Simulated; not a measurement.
# NaF6Sb, PBE: a self-consistent calculation at fixed positions

Program: an electronic-structure code (development build), plane waves with its own PAW datasets. The cell is a known structure type with other elements put in, then strained and with its atoms displaced. It was generated, and needn't be a real material.

## Input

Lengths are in Å, energies in eV and positions fractional. Keys for the starting density, mixing and convergence are left out.

```yaml
crystal:
  lattice:
    - [0.000205, 4.037532, 4.198462]
    - [4.070935, 0.079781, 4.118886]
    - [4.103009, 3.99003, 0.047707]
  atoms:
    - { symbol: Na, position: [0.498511, 0.489543, 0.4973] }
    - { symbol: F, position: [0.773879, 0.200443, 0.215414] }
    - { symbol: F, position: [0.201744, 0.799048, 0.217699] }
    - { symbol: F, position: [0.231047, 0.759236, 0.818557] }
    - { symbol: F, position: [0.791565, 0.196902, 0.793804] }
    - { symbol: F, position: [0.225207, 0.197225, 0.793909] }
    - { symbol: F, position: [0.841714, 0.748974, 0.202139] }
    - { symbol: Sb, position: [0.995207, 0.968131, 0.026358] }
kpoints:
  mp_grid: { grid: [4, 4, 4], shift: [0.5, 0.5, 0.5] }
magnetization:
  spin_polarized: false
scf:
  occupations: { method: fermi_dirac }
  lower_state_search: "off"
hamiltonian:
  pseudopotentials: { kind: paw }
  xc: pbe
basis:
  ecutwfc: 420
```

## Result

- Free energy: -12816.8336 eV per cell, -1602.1042 eV per atom (its zero depends on the PAW datasets)
- Energy extrapolated to zero smearing: -12816.8336 eV per cell
- Valence electrons: 66
- k-points at the start of the run: 32
- Spin: not polarised

Electrons near each atom are the smooth valence density's integral over a sphere (radii in Å: Na 1.40, F 0.96, Sb 1.40). The spheres may overlap, only waves up to 11 Å⁻¹ are summed, and the values aren't ionic charges.

| Atom | Electrons |
|---|---|
| Na 1 | 8.26 |
| F 2 | 6.90 |
| F 3 | 7.05 |
| F 4 | 6.92 |
| F 5 | 6.89 |
| F 6 | 6.79 |
| F 7 | 7.11 |
| Sb 8 | 18.26 |

Long-wave Fourier components of the smooth valence density, as its integral over the cell times exp(-iG·r), in electrons:

| h k l | d, Å | Re | Im |
|---|---|---|---|
| 1 1 1 | 4.742 | 14.0 | -0.11 |
| 1 0 0 | 4.740 | 13.5 | -0.74 |
| 0 0 1 | 4.667 | 14.2 | -2.34 |
| 0 1 0 | 4.618 | 11.8 | 2.30 |
| 1 1 0 | 4.133 | 31.7 | 5.19 |
| 0 1 1 | 4.087 | 31.5 | 2.70 |
| 1 0 1 | 3.972 | 31.0 | -4.95 |
| 1 0 -1 | 2.918 | 7.68 | 3.26 |
| 2 1 1 | 2.910 | 7.27 | 3.30 |
| 1 2 1 | 2.894 | 6.45 | 0.79 |
| 1 1 2 | 2.860 | 7.69 | 0.91 |
| 1 -1 0 | 2.837 | 5.60 | -4.30 |
| 0 1 -1 | 2.820 | 6.02 | 3.82 |
| 2 1 0 | 2.506 | -3.05 | 3.56 |

This state isn't known to be the ground state.
